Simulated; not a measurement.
# K2OsBr6, PBE: a self-consistent calculation at fixed positions

Program: an electronic-structure code (development build), plane waves with its own PAW datasets. The cell is a slab in vacuum. It was generated, and needn't be a real material.

## Input

Lengths are in Å, energies in eV and positions fractional. Keys for the starting density, mixing and convergence are left out.

```yaml
crystal:
  lattice:
    - [7.262235, 0.0, 0.0]
    - [-3.85549, 6.352911, 0.0]
    - [0.0, 0.0, 13.295847]
  atoms:
    - { symbol: K, position: [0.636903, 0.377135, 0.168365] }
    - { symbol: K, position: [0.999289, 0.044245, 0.392728] }
    - { symbol: Os, position: [0.951069, 0.024481, 0.053424] }
    - { symbol: Br, position: [0.98434, 0.542052, 0.381346] }
    - { symbol: Br, position: [0.134138, 0.371324, 0.165311] }
    - { symbol: Br, position: [0.631657, 0.873215, 0.161004] }
    - { symbol: Br, position: [0.491556, 0.059995, 0.393744] }
    - { symbol: Br, position: [0.121054, 0.875797, 0.15877] }
    - { symbol: Br, position: [0.500172, 0.552114, 0.39799] }
kpoints:
  mp_grid: { grid: [3, 3, 1], shift: [0.0, 0.0, 0.0] }
magnetization:
  spin_polarized: false
scf:
  occupations: { method: fermi_dirac }
  lower_state_search: "off"
hamiltonian:
  pseudopotentials: { kind: paw }
  xc: pbe
basis:
  ecutwfc: 420
```

## Result

- Free energy: -31160.7310 eV per cell, -3462.3034 eV per atom (its zero depends on the PAW datasets)
- Energy extrapolated to zero smearing: -31160.5700 eV per cell
- Valence electrons: 76
- k-points at the start of the run: 5
- Spin: not polarised

Electrons near each atom are the smooth valence density's integral over a sphere (radii in Å: K 1.40, Os 1.40, Br 1.40). The spheres may overlap, only waves up to 11 Å⁻¹ are summed, and the values aren't ionic charges.

| Atom | Electrons |
|---|---|
| K 1 | 7.78 |
| K 2 | 7.77 |
| Os 3 | 14.48 |
| Br 4 | 5.87 |
| Br 5 | 5.96 |
| Br 6 | 6.04 |
| Br 7 | 5.89 |
| Br 8 | 6.04 |
| Br 9 | 5.89 |

Long-wave Fourier components of the smooth valence density, as its integral over the cell times exp(-iG·r), in electrons:

| h k l | d, Å | Re | Im |
|---|---|---|---|
| 0 0 1 | 13.296 | 6.81 | -47.8 |
| 0 0 2 | 6.648 | 4.33 | -6.25 |
| 1 -1 0 | 6.400 | 14.8 | 3.91 |
| 0 1 0 | 6.353 | 13.8 | -4.09 |
| 1 0 0 | 6.208 | 13.9 | 6.03 |
| 1 -1 1 | 5.767 | 9.70 | -0.10 |
| 1 -1 -1 | 5.767 | 9.78 | 10.5 |
| 0 1 1 | 5.732 | 8.42 | -5.44 |
| 0 1 -1 | 5.732 | 13.4 | 2.39 |
| 1 0 1 | 5.625 | 14.0 | -0.77 |
| 1 0 -1 | 5.625 | 7.84 | 9.18 |
| 1 -1 2 | 4.611 | 11.8 | 0.24 |
| 1 -1 -2 | 4.611 | 7.31 | 11.0 |
| 0 1 2 | 4.593 | 10.1 | -5.45 |

This state isn't known to be the ground state.
